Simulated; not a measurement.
# N2Ti2I2F, PBE +U: a self-consistent calculation at fixed positions

Program: an electronic-structure code (development build), plane waves with its own PAW datasets. The cell is a crystal's, with a point defect. It was generated, and needn't be a real material.

## Input

Lengths are in Å, energies in eV and positions fractional. Keys for the starting density, mixing and convergence are left out.

```yaml
crystal:
  lattice:
    - [4.047782, 0.002928, -0.000304]
    - [0.002611, 3.607869, 0.001393]
    - [-0.00069, 0.003549, 9.200538]
  atoms:
    - { symbol: "N", position: [0.98695, 0.051244, 0.982019] }
    - { symbol: "N", position: [0.484288, 0.505865, 0.028199] }
    - { symbol: Ti, position: [0.960289, 0.505971, 0.059451], spin: 1.0 }
    - { symbol: Ti, position: [0.48479, 0.968236, 0.914448], spin: -1.0 }
    - { symbol: I, position: [0.016571, 0.977173, 0.304341] }
    - { symbol: I, position: [0.478577, 0.450808, 0.700849] }
    - { symbol: F, position: [0.510743, 0.425522, 0.373093] }
kpoints:
  mp_grid: { grid: [5, 5, 2], shift: [0.0, 0.5, 0.0] }
magnetization:
  spin_polarized: true
scf:
  occupations: { method: fermi_dirac }
hamiltonian:
  pseudopotentials: { kind: paw }
  xc: pbe
  hubbard:
    projectors: all-electron-ortho-atomic
    sites: [{ species: Ti, l: d, u_eff: 3.87 }]
total_charge: -1
basis:
  ecutwfc: 420
```

## Result

- Free energy: -21589.2408 eV per cell, -3084.1773 eV per atom (its zero depends on the PAW datasets)
- Energy extrapolated to zero smearing: -21589.1833 eV per cell
- Valence electrons: 76
- k-points at the start of the run: 26
- Spin: collinear
- Total spin moment of the cell: about -0.4 μB

Electrons near each atom are the smooth valence density's integral over a sphere (radii in Å: N 1.02, Ti 1.40, I 1.40, F 0.96). The spheres may overlap, only waves up to 11 Å⁻¹ are summed, and the values aren't ionic charges. The spin moments are the program's own, from other spheres that don't overlap.

| Atom | Electrons | Spin moment, μB |
|---|---|---|
| N 1 | 5.10 | 0.06 |
| N 2 | 5.02 | 0.05 |
| Ti 3 | 11.77 | -0.05 |
| Ti 4 | 11.38 | -0.42 |
| I 5 | 15.12 | 0.08 |
| I 6 | 15.30 | 0.02 |
| F 7 | 6.63 | 0.07 |

Long-wave Fourier components of the smooth valence density, as its integral over the cell times exp(-iG·r), in electrons:

| h k l | d, Å | Re | Im |
|---|---|---|---|
| 0 0 1 | 9.200 | 14.6 | -3.48 |
| 0 0 2 | 4.600 | -1.80 | 8.49 |
| 1 0 0 | 4.048 | -6.49 | -1.28 |
| 1 0 -1 | 3.705 | 2.57 | 25.8 |
| 1 0 1 | 3.705 | 5.97 | -22.2 |
| 0 1 0 | 3.608 | -5.32 | -3.75 |
| 0 1 1 | 3.360 | 4.75 | -5.95 |
| 0 1 -1 | 3.358 | 0.06 | 11.7 |
| 0 0 3 | 3.067 | 30.4 | -4.52 |
| 1 0 -2 | 3.039 | 1.24 | 5.45 |
| 1 0 2 | 3.039 | 3.51 | 0.40 |
| 0 1 2 | 2.840 | -2.51 | 20.4 |
| 0 1 -2 | 2.838 | -0.72 | -17.8 |
| 1 1 0 | 2.695 | 15.8 | 2.40 |

This state isn't known to be the ground state.
